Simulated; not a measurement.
# Si2Al3Dy2, r2SCAN: a self-consistent calculation at fixed positions

Program: an electronic-structure code (development build), plane waves with its own PAW datasets. The cell matches entry 1535329 of the Crystallography Open Database, at 0.993 times its volume per atom.

## Input

Lengths are in Å, energies in eV and positions fractional. Keys for the starting density, mixing and convergence are left out.

```yaml
crystal:
  lattice:
    - [5.0488344, 2.00655606, 0.0]
    - [5.0488344, -2.00655606, 0.0]
    - [1.24643785, 0.0, -6.43874518]
  atoms:
    - { symbol: Si, position: [0.0933, 0.0933, 0.3604], spin: 0.0 }
    - { symbol: Si, position: [0.9067, 0.9067, 0.6396], spin: 0.0 }
    - { symbol: Al, position: [0.3055, 0.3055, 0.8658], spin: 0.0 }
    - { symbol: Al, position: [0.6945, 0.6945, 0.1342], spin: 0.0 }
    - { symbol: Dy, position: [0.61961, 0.61961, 0.67754], spin: 5.0 }
    - { symbol: Dy, position: [0.38039, 0.38039, 0.32246], spin: 5.0 }
    - { symbol: Al, position: [0.0, 0.0, 0.0], spin: 0.0 }
kpoints:
  mp_grid: { grid: [5, 5, 3], shift: [0.5, 0.5, 0.0] }
magnetization:
  spin_polarized: true
scf:
  occupations: { method: cold, width: 0.0391 }
hamiltonian:
  pseudopotentials: { kind: paw }
  xc: r2scan
basis:
  ecutwfc: 500
```

## Result

- Free energy: -24139.5474 eV per cell, -3448.5068 eV per atom (its zero depends on the PAW datasets)
- Energy extrapolated to zero smearing: -24139.5477 eV per cell
- Valence electrons: 57
- k-points at the start of the run: 24
- Spin: collinear
- Total spin moment of the cell: about 9.8 μB

Electrons near each atom are the smooth valence density's integral over a sphere (radii in Å: Si 1.40, Al 1.40, Dy 1.40). The spheres may overlap, only waves up to 11 Å⁻¹ are summed, and the values aren't ionic charges. The spin moments are the program's own, from other spheres that don't overlap.

| Atom | Electrons | Spin moment, μB |
|---|---|---|
| Si 1 | 3.59 | -0.02 |
| Si 2 | 3.59 | -0.02 |
| Al 3 | 2.13 | -0.02 |
| Al 4 | 2.13 | -0.02 |
| Dy 5 | 17.90 | 4.91 |
| Dy 6 | 17.90 | 4.91 |
| Al 7 | 2.08 | -0.02 |

Long-wave Fourier components of the smooth valence density, as its integral over the cell times exp(-iG·r), in electrons:

| h k l | d, Å | Re | Im |
|---|---|---|---|
| 0 0 1 | 6.439 | -14.5 | 0.00 |
| 1 1 0 | 4.957 | 3.29 | 0.00 |
| 1 1 1 | 4.347 | 21.4 | 0.00 |
| 0 1 0 | 3.720 | -17.7 | 0.00 |
| 1 0 0 | 3.720 | -17.7 | 0.00 |
| 1 1 -1 | 3.610 | -23.8 | 0.00 |
| 0 1 1 | 3.325 | -9.19 | 0.00 |
| 1 0 1 | 3.325 | -9.19 | 0.00 |
| 0 0 2 | 3.219 | -16.1 | 0.00 |
| 0 1 -1 | 3.126 | 23.3 | 0.00 |
| 1 0 -1 | 3.126 | 23.3 | 0.00 |
| 1 1 2 | 2.970 | -18.8 | 0.00 |
| 1 2 0 | 2.551 | 14.0 | 0.00 |
| 2 1 0 | 2.551 | 14.0 | 0.00 |

This state isn't known to be the ground state. An open f shell has many self-consistent states, and a run often ends in a higher one.
